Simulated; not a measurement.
# Ga4Eu2, r2SCAN: a self-consistent calculation at fixed positions

Program: an electronic-structure code (development build), plane waves with its own PAW datasets. The cell matches entry 1524294 of the Crystallography Open Database, at 1.008 times its volume per atom.

## Input

Lengths are in Å, energies in eV and positions fractional. Keys for the starting density, mixing and convergence are left out.

```yaml
crystal:
  lattice:
    - [4.35691347, 0.0, 0.0]
    - [-4.35691347, 7.54639473, 0.0]
    - [0.0, 0.0, 4.5323933]
  atoms:
    - { symbol: Ga, position: [0.3333, 0.33335, 0.5] }
    - { symbol: Ga, position: [0.3333, 0.83335, 0.5] }
    - { symbol: Ga, position: [0.6666, 0.16665, 0.5] }
    - { symbol: Ga, position: [0.6666, 0.66665, 0.5] }
    - { symbol: Eu, position: [0.0, 0.0, 0.0] }
    - { symbol: Eu, position: [0.0, 0.5, 0.0] }
kpoints:
  mp_grid: { grid: [5, 3, 4], shift: [0.0, 0.5, 0.5] }
magnetization:
  spin_polarized: true
scf:
  occupations: { method: fermi_dirac, width: 0.022 }
hamiltonian:
  pseudopotentials: { kind: paw }
  xc: r2scan
basis:
  ecutwfc: 500
```

## Result

- Free energy: -32725.2870 eV per cell, -5454.2145 eV per atom (its zero depends on the PAW datasets)
- Energy extrapolated to zero smearing: -32725.2826 eV per cell
- Valence electrons: 86
- k-points at the start of the run: 30 (the crystal's symmetry wasn't imposed)
- Spin: collinear
- Total spin moment of the cell: about 0.0 μB

Electrons near each atom are the smooth valence density's integral over a sphere (radii in Å: Ga 1.40, Eu 1.40). The spheres may overlap, only waves up to 11 Å⁻¹ are summed, and the values aren't ionic charges. The spin moments are the program's own, from other spheres that don't overlap.

| Atom | Electrons | Spin moment, μB |
|---|---|---|
| Ga 1 | 12.13 | 0.00 |
| Ga 2 | 12.13 | 0.00 |
| Ga 3 | 12.13 | 0.00 |
| Ga 4 | 12.13 | 0.00 |
| Eu 5 | 14.72 | -6.83 |
| Eu 6 | 14.72 | 6.83 |

Long-wave Fourier components of the smooth valence density, as its integral over the cell times exp(-iG·r), in electrons:

| h k l | d, Å | Re | Im |
|---|---|---|---|
| 0 0 1 | 4.532 | -18.0 | 0.00 |
| 1 0 0 | 3.773 | 2.56 | -0.01 |
| 1 -2 0 | 3.773 | 2.55 | -0.01 |
| 0 2 0 | 3.773 | 2.57 | 0.00 |
| 1 0 1 | 2.900 | 36.7 | 0.01 |
| 1 0 -1 | 2.900 | 36.7 | 0.01 |
| 1 -2 1 | 2.900 | 36.7 | 0.01 |
| 1 -2 -1 | 2.900 | 36.7 | 0.01 |
| 0 2 1 | 2.900 | 36.7 | 0.00 |
| 0 2 -1 | 2.900 | 36.7 | 0.00 |
| 0 0 2 | 2.266 | 44.7 | 0.00 |
| 2 -2 0 | 2.179 | 43.1 | 0.02 |
| 1 2 0 | 2.179 | 43.1 | 0.01 |
| 1 -4 0 | 2.179 | 43.1 | 0.01 |

This state isn't known to be the ground state.
